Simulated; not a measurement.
# O6W2, r2SCAN with spin-orbit coupling: a self-consistent calculation at fixed positions

Program: an electronic-structure code (development build), plane waves with its own PAW datasets. The cell is strained, with displaced atoms. It was generated, and needn't be a real material. It carries a charge of -1 e.

## Input

Lengths are in Å, energies in eV and positions fractional. Keys for the starting density, mixing and convergence are left out.

```yaml
crystal:
  lattice:
    - [5.5316601, 0.07986134, -0.03884034]
    - [0.07986134, 5.61731054, 0.00707385]
    - [-0.02617076, 0.00476639, 3.81375337]
  atoms:
    - { symbol: O, position: [0.25091761, 0.25154676, 0.45549055] }
    - { symbol: O, position: [0.74768298, 0.75183431, 0.52955242] }
    - { symbol: W, position: [0.25054488, 0.23935059, 0.9282107], spin: 1, spin_axis: [-0.00686, 0.00125, 0.99998] }
    - { symbol: W, position: [0.74296569, 0.74490678, 0.07588955], spin: 1, spin_axis: [-0.00686, 0.00125, 0.99998] }
    - { symbol: O, position: [0.00524448, 0.98916191, 0.01210336] }
    - { symbol: O, position: [0.50262326, 0.01172461, 0.98909098] }
    - { symbol: O, position: [0.50484368, 0.48853137, 0.01791397] }
    - { symbol: O, position: [0.0010664, 0.49972494, 0.01908664] }
kpoints:
  mp_grid: { grid: [3, 3, 5], shift: [0.5, 0.5, 0.5] }
magnetization:
  noncollinear: true
  spin_orbit: true
scf:
  occupations: { method: fermi_dirac }
hamiltonian:
  pseudopotentials: { kind: paw_fr }
  xc: r2scan
total_charge: -1
basis:
  ecutwfc: 500
```

## Result

- Free energy: -24152.0677 eV per cell, -3019.0085 eV per atom (its zero depends on the PAW datasets)
- Energy extrapolated to zero smearing: -24152.0289 eV per cell
- Valence electrons: 65
- k-points at the start of the run: 45
- Spin: spinor wavefunctions
- Total spin moment of the cell: about (0.0, 0.0, 0.0) μB

Electrons near each atom are the smooth valence density's integral over a sphere (radii in Å: O 0.95, W 1.40). The spheres may overlap, only waves up to 11 Å⁻¹ are summed, and the values aren't ionic charges. The spin moments are the program's own, under a smooth weight round each atom that overlaps its neighbours', so an atom can show some of a neighbour's spin and they needn't add up to the total.

| Atom | Electrons | Spin moment (x, y, z), μB |
|---|---|---|
| O 1 | 5.87 | 0.00, 0.00, 0.00 |
| O 2 | 5.92 | 0.00, 0.00, 0.00 |
| W 3 | 13.26 | 0.00, 0.00, 0.01 |
| W 4 | 13.31 | 0.00, 0.00, 0.01 |
| O 5 | 5.73 | 0.00, 0.00, 0.00 |
| O 6 | 5.82 | 0.00, 0.00, 0.00 |
| O 7 | 5.74 | 0.00, 0.00, 0.00 |
| O 8 | 5.76 | 0.00, 0.00, 0.00 |

Long-wave Fourier components of the smooth valence density, as the integral over the cell of the density times exp(-iG·r), in electrons:

| h k l | d, Å | Re | Im |
|---|---|---|---|
| 0 1 0 | 5.616 | 0.35 | -0.44 |
| 1 0 0 | 5.530 | -0.60 | 0.02 |
| 1 1 0 | 3.998 | -28.4 | -0.33 |
| 1 -1 0 | 3.885 | 28.0 | -1.68 |
| 0 0 1 | 3.813 | 26.2 | -1.90 |
| 1 0 -1 | 3.160 | -4.85 | 0.43 |
| 0 1 1 | 3.159 | 4.88 | 0.88 |
| 0 1 -1 | 3.151 | -4.36 | -1.92 |
| 1 0 1 | 3.119 | 4.33 | -0.72 |
| 0 2 0 | 2.808 | -4.58 | -0.58 |
| 1 1 -1 | 2.771 | -3.20 | -0.12 |
| 2 0 0 | 2.765 | -4.39 | -1.33 |
| 1 1 1 | 2.748 | -3.19 | -0.19 |
| 1 -1 -1 | 2.737 | 2.93 | -0.40 |

This state isn't known to be the ground state.
